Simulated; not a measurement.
# SeBi2O2Ge2Ag2Sr, r2SCAN: a self-consistent calculation at fixed positions

Program: an electronic-structure code (development build), plane waves with its own PAW datasets. The cell is a stack of two films. It was generated, and needn't be a real material.

## Input

Lengths are in Å, energies in eV and positions fractional. Keys for the starting density, mixing and convergence are left out.

```yaml
crystal:
  lattice:
    - [4.135255, -0.000105, -9.7e-05]
    - [2.067782, -6.085973, -0.000101]
    - [-0.000202, 7.4e-05, 8.602893]
  atoms:
    - { symbol: Se, position: [0.54346, 0.367122, 0.342392] }
    - { symbol: Bi, position: [0.856085, 0.73287, 0.197873] }
    - { symbol: Bi, position: [0.12874, 0.197359, 0.070472] }
    - { symbol: O, position: [0.033891, 0.37038, 0.342306] }
    - { symbol: O, position: [0.488416, 0.466329, 0.136821] }
    - { symbol: Ge, position: [0.977342, 0.02334, 0.517762] }
    - { symbol: Ge, position: [0.317833, 0.337735, 0.887666] }
    - { symbol: Ag, position: [0.917785, 0.111385, 0.825528] }
    - { symbol: Ag, position: [0.356265, 0.257047, 0.582332] }
    - { symbol: Sr, position: [0.638596, 0.682168, 0.701606] }
kpoints:
  mp_grid: { grid: [5, 3, 2], shift: [0.0, 0.5, 0.0] }
magnetization:
  spin_polarized: false
scf:
  occupations: { method: fermi_dirac }
  lower_state_search: "off"
hamiltonian:
  pseudopotentials: { kind: paw }
  xc: r2scan
basis:
  ecutwfc: 500
```

## Result

- Free energy: -58795.8183 eV per cell, -5879.5818 eV per atom (its zero depends on the PAW datasets)
- Energy extrapolated to zero smearing: -58795.7594 eV per cell
- Valence electrons: 134
- k-points at the start of the run: 16
- Spin: not polarised

Electrons near each atom are the smooth valence density's integral over a sphere (radii in Å: Se 1.40, Bi 1.40, O 0.95, Ge 1.40, Ag 1.40, Sr 1.40). The spheres may overlap, only waves up to 11 Å⁻¹ are summed, and the values aren't ionic charges.

| Atom | Electrons |
|---|---|
| Se 1 | 15.45 |
| Bi 2 | 12.57 |
| Bi 3 | 13.34 |
| O 4 | 5.63 |
| O 5 | 5.63 |
| Ge 6 | 12.84 |
| Ge 7 | 13.66 |
| Ag 8 | 18.42 |
| Ag 9 | 18.33 |
| Sr 10 | 7.97 |

Long-wave Fourier components of the smooth valence density, as its integral over the cell times exp(-iG·r), in electrons:

| h k l | d, Å | Re | Im |
|---|---|---|---|
| 0 0 1 | 8.603 | -4.07 | 2.69 |
| 0 1 0 | 6.086 | -1.18 | -48.6 |
| 0 1 -1 | 4.968 | -14.4 | -17.3 |
| 0 1 1 | 4.968 | 8.63 | 21.3 |
| 0 0 2 | 4.301 | -2.97 | 1.28 |
| 1 1 0 | 3.916 | 3.91 | 12.3 |
| 1 0 0 | 3.915 | 7.19 | -5.87 |
| 1 1 -1 | 3.564 | -7.20 | -10.7 |
| 1 0 -1 | 3.564 | 1.75 | -5.21 |
| 1 1 1 | 3.564 | -3.58 | -5.15 |
| 1 0 1 | 3.564 | 15.7 | 0.19 |
| 0 1 -2 | 3.513 | -3.37 | -11.8 |
| 0 1 2 | 3.513 | 28.0 | -21.1 |
| 0 2 0 | 3.043 | -20.0 | 1.34 |

This state isn't known to be the ground state.
